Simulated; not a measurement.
# Gd2Ru4Si2C2, PBE: a self-consistent calculation at fixed positions

Program: an electronic-structure code (development build), plane waves with its own PAW datasets. The cell is strained, with displaced atoms. It was generated, and needn't be a real material.

## Input

Lengths are in Å, energies in eV and positions fractional. Keys for the starting density, mixing and convergence are left out.

```yaml
crystal:
  lattice:
    - [3.683625, 0.01974, 0.046497]
    - [1.813288, -5.516246, 0.189371]
    - [-0.086888, 0.214823, -6.983739]
  atoms:
    - { symbol: Gd, position: [0.02715, 0.9087, 0.759194] }
    - { symbol: Gd, position: [0.960249, 0.083333, 0.24741] }
    - { symbol: Ru, position: [0.684856, 0.678073, 0.448258] }
    - { symbol: Ru, position: [0.331969, 0.369858, 0.932504] }
    - { symbol: Ru, position: [0.380448, 0.321307, 0.554269] }
    - { symbol: Ru, position: [0.653967, 0.690804, 0.058044] }
    - { symbol: Si, position: [0.773839, 0.447485, 0.777936] }
    - { symbol: Si, position: [0.202173, 0.556697, 0.262257] }
    - { symbol: C, position: [0.405752, 0.036792, 0.985872] }
    - { symbol: C, position: [0.542829, 0.986892, 0.49579] }
kpoints:
  mp_grid: { grid: [5, 3, 3], shift: [0.0, 0.5, 0.0] }
magnetization:
  spin_polarized: false
scf:
  occupations: { method: fermi_dirac }
  lower_state_search: "off"
hamiltonian:
  pseudopotentials: { kind: paw }
  xc: pbe
basis:
  ecutwfc: 420
```

## Result

- Free energy: -43941.9646 eV per cell, -4394.1965 eV per atom (its zero depends on the PAW datasets)
- Energy extrapolated to zero smearing: -43941.1514 eV per cell
- Valence electrons: 116
- k-points at the start of the run: 23
- Spin: not polarised

Electrons near each atom are the smooth valence density's integral over a sphere (radii in Å: Gd 1.40, Ru 1.40, Si 1.40, C 1.06). The spheres may overlap, only waves up to 11 Å⁻¹ are summed, and the values aren't ionic charges.

| Atom | Electrons |
|---|---|
| Gd 1 | 16.04 |
| Gd 2 | 15.99 |
| Ru 3 | 15.99 |
| Ru 4 | 15.94 |
| Ru 5 | 15.66 |
| Ru 6 | 15.63 |
| Si 7 | 4.56 |
| Si 8 | 4.17 |
| C 9 | 3.91 |
| C 10 | 4.32 |

Long-wave Fourier components of the smooth valence density, as the integral over the cell of the density times exp(-iG·r), in electrons:

| h k l | d, Å | Re | Im |
|---|---|---|---|
| 0 0 1 | 6.972 | 0.86 | 1.19 |
| 0 1 0 | 5.518 | 0.87 | 2.94 |
| 0 1 -1 | 4.461 | -3.94 | 3.89 |
| 0 1 1 | 4.204 | 1.46 | -0.43 |
| 1 0 0 | 3.506 | -4.89 | 2.25 |
| 0 0 2 | 3.486 | 11.2 | 3.14 |
| 1 1 0 | 3.481 | -2.25 | 4.54 |
| 1 1 -1 | 3.170 | 19.3 | -3.82 |
| 1 0 -1 | 3.138 | -12.0 | -2.99 |
| 1 0 1 | 3.126 | 16.0 | -5.67 |
| 1 1 1 | 3.062 | -15.1 | -0.92 |
| 0 1 -2 | 3.032 | -24.9 | 3.30 |
| 0 1 2 | 2.869 | -24.3 | -0.37 |
| 0 2 0 | 2.759 | -4.13 | 2.66 |

This state isn't known to be the ground state. Spin polarisation was switched off, and a magnetic state may lie much lower.
